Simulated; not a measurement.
# Hg2GeRb4, BLYP: a self-consistent calculation at fixed positions

Program: an electronic-structure code (development build), plane waves with its own PAW datasets. The cell is disordered. It was generated, and needn't be a real material.

## Input

Lengths are in Å, energies in eV and positions fractional. Keys for the starting density, mixing and convergence are left out.

```yaml
crystal:
  lattice:
    - [7.41733, 0.377615, -0.722174]
    - [0.065352, 6.330143, -0.056563]
    - [0.363235, -0.859801, 6.300822]
  atoms:
    - { symbol: Hg, position: [0.852397, 0.882296, 0.974522] }
    - { symbol: Ge, position: [0.145437, 0.98748, 0.764558] }
    - { symbol: Rb, position: [0.439294, 0.585665, 0.535683] }
    - { symbol: Rb, position: [0.694759, 0.398236, 0.017079] }
    - { symbol: Rb, position: [0.962157, 0.530903, 0.552133] }
    - { symbol: Rb, position: [0.69788, 0.042749, 0.45917] }
    - { symbol: Hg, position: [0.184329, 0.615392, 0.031653] }
kpoints:
  mp_grid: { grid: [3, 3, 3], shift: [0.5, 0.0, 0.5] }
magnetization:
  spin_polarized: false
scf:
  occupations: { method: fermi_dirac }
  lower_state_search: "off"
hamiltonian:
  pseudopotentials: { kind: paw }
  xc: blyp
basis:
  ecutwfc: 420
```

## Result

- Free energy: -45104.3668 eV per cell, -6443.4810 eV per atom (its zero depends on the PAW datasets)
- Energy extrapolated to zero smearing: -45104.2992 eV per cell
- Valence electrons: 90
- k-points at the start of the run: 14
- Spin: not polarised

Electrons near each atom are the smooth valence density's integral over a sphere (radii in Å: Hg 1.40, Ge 1.40, Rb 1.40). The spheres may overlap, only waves up to 11 Å⁻¹ are summed, and the values aren't ionic charges.

| Atom | Electrons |
|---|---|
| Hg 1 | 18.63 |
| Ge 2 | 12.63 |
| Rb 3 | 7.47 |
| Rb 4 | 7.47 |
| Rb 5 | 7.49 |
| Rb 6 | 7.48 |
| Hg 7 | 18.55 |

Long-wave Fourier components of the smooth valence density, as its integral over the cell times exp(-iG·r), in electrons:

| h k l | d, Å | Re | Im |
|---|---|---|---|
| 1 0 0 | 7.442 | 21.8 | 0.70 |
| 0 0 1 | 6.300 | 22.8 | 13.4 |
| 0 1 0 | 6.256 | 0.63 | 23.7 |
| 1 1 0 | 4.926 | 16.3 | 25.0 |
| 1 0 -1 | 4.900 | 10.0 | -10.6 |
| 0 1 -1 | 4.789 | 3.64 | 3.20 |
| 1 0 1 | 4.722 | 22.8 | 7.28 |
| 1 -1 0 | 4.662 | 0.66 | 1.62 |
| 1 1 -1 | 4.164 | -1.62 | 16.0 |
| 0 1 1 | 4.156 | -1.09 | 26.2 |
| 1 -1 1 | 3.903 | 15.0 | 7.77 |
| 2 0 0 | 3.721 | -16.7 | -7.70 |
| 1 1 1 | 3.648 | 17.5 | 25.3 |
| 1 -1 -1 | 3.610 | -5.58 | -13.5 |

This state isn't known to be the ground state.
